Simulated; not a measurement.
# PdLiO2, r2SCAN with spin-orbit coupling: a self-consistent calculation at fixed positions

Program: an electronic-structure code (development build), plane waves with its own PAW datasets. The cell is a known structure type with other elements put in, then strained and with its atoms displaced. It was generated, and needn't be a real material.

## Input

Lengths are in Å, energies in eV and positions fractional. Keys for the starting density, mixing and convergence are left out.

```yaml
crystal:
  lattice:
    - [1.434189, 2.474345, 0.007602]
    - [-1.432409, 2.473317, 0.006908]
    - [0.00086, -1.63167, 6.002375]
  atoms:
    - { symbol: Pd, position: [0.008257, 0.993164, 0.999925], spin: 1, spin_axis: [0.50147, 0.86517, 0.00266] }
    - { symbol: Li, position: [0.498932, 0.4968, 0.50145] }
    - { symbol: O, position: [0.099541, 0.125165, 0.34055] }
    - { symbol: O, position: [0.899848, 0.885111, 0.666025] }
kpoints:
  mp_grid: { grid: [7, 7, 3], shift: [0.0, 0.0, 0.0] }
magnetization:
  noncollinear: true
  spin_orbit: true
scf:
  occupations: { method: fermi_dirac, width: 0.0165 }
hamiltonian:
  pseudopotentials: { kind: paw_fr }
  xc: r2scan
basis:
  ecutwfc: 500
```

## Result

- Free energy: -8317.6580 eV per cell, -2079.4145 eV per atom (its zero depends on the PAW datasets)
- Energy extrapolated to zero smearing: -8317.6570 eV per cell
- Valence electrons: 33
- k-points at the start of the run: 147
- Spin: spinor wavefunctions
- Total spin moment of the cell: about (0.9, 1.5, 0.0) μB

Electrons near each atom are the smooth valence density's integral over a sphere (radii in Å: Pd 1.40, Li 1.40, O 0.95). The spheres may overlap, only waves up to 11 Å⁻¹ are summed, and the values aren't ionic charges. The spin moments are the program's own, under a smooth weight round each atom that overlaps its neighbours', so an atom can show some of a neighbour's spin and they needn't add up to the total.

| Atom | Electrons | Spin moment (x, y, z), μB |
|---|---|---|
| Pd 1 | 17.25 | 0.13, 0.22, 0.00 |
| Li 2 | 4.53 | 0.13, 0.22, 0.00 |
| O 3 | 5.48 | 0.38, 0.65, 0.00 |
| O 4 | 5.49 | 0.37, 0.64, 0.00 |

Long-wave Fourier components of the smooth valence density, as its integral over the cell times exp(-iG·r), in electrons:

| h k l | d, Å | Re | Im |
|---|---|---|---|
| 0 0 1 | 6.007 | 7.45 | 0.15 |
| 0 0 2 | 3.004 | 9.48 | 0.14 |
| 1 0 0 | 2.459 | 13.9 | -0.49 |
| 0 1 0 | 2.457 | 13.3 | 0.19 |
| 1 1 -1 | 2.449 | 13.4 | -0.21 |
| 1 0 -1 | 2.390 | 11.5 | -0.45 |
| 0 1 -1 | 2.389 | 12.4 | 0.44 |
| 1 1 0 | 2.389 | 12.3 | -0.07 |
| 1 0 1 | 2.176 | 3.83 | -0.32 |
| 0 1 1 | 2.175 | 3.54 | 0.72 |
| 1 1 -2 | 2.163 | 3.57 | -0.08 |
| 1 1 1 | 2.045 | 0.45 | 0.20 |
| 1 0 -2 | 2.041 | 0.72 | -0.68 |
| 0 1 -2 | 2.040 | 0.38 | 0.20 |

This state isn't known to be the ground state.
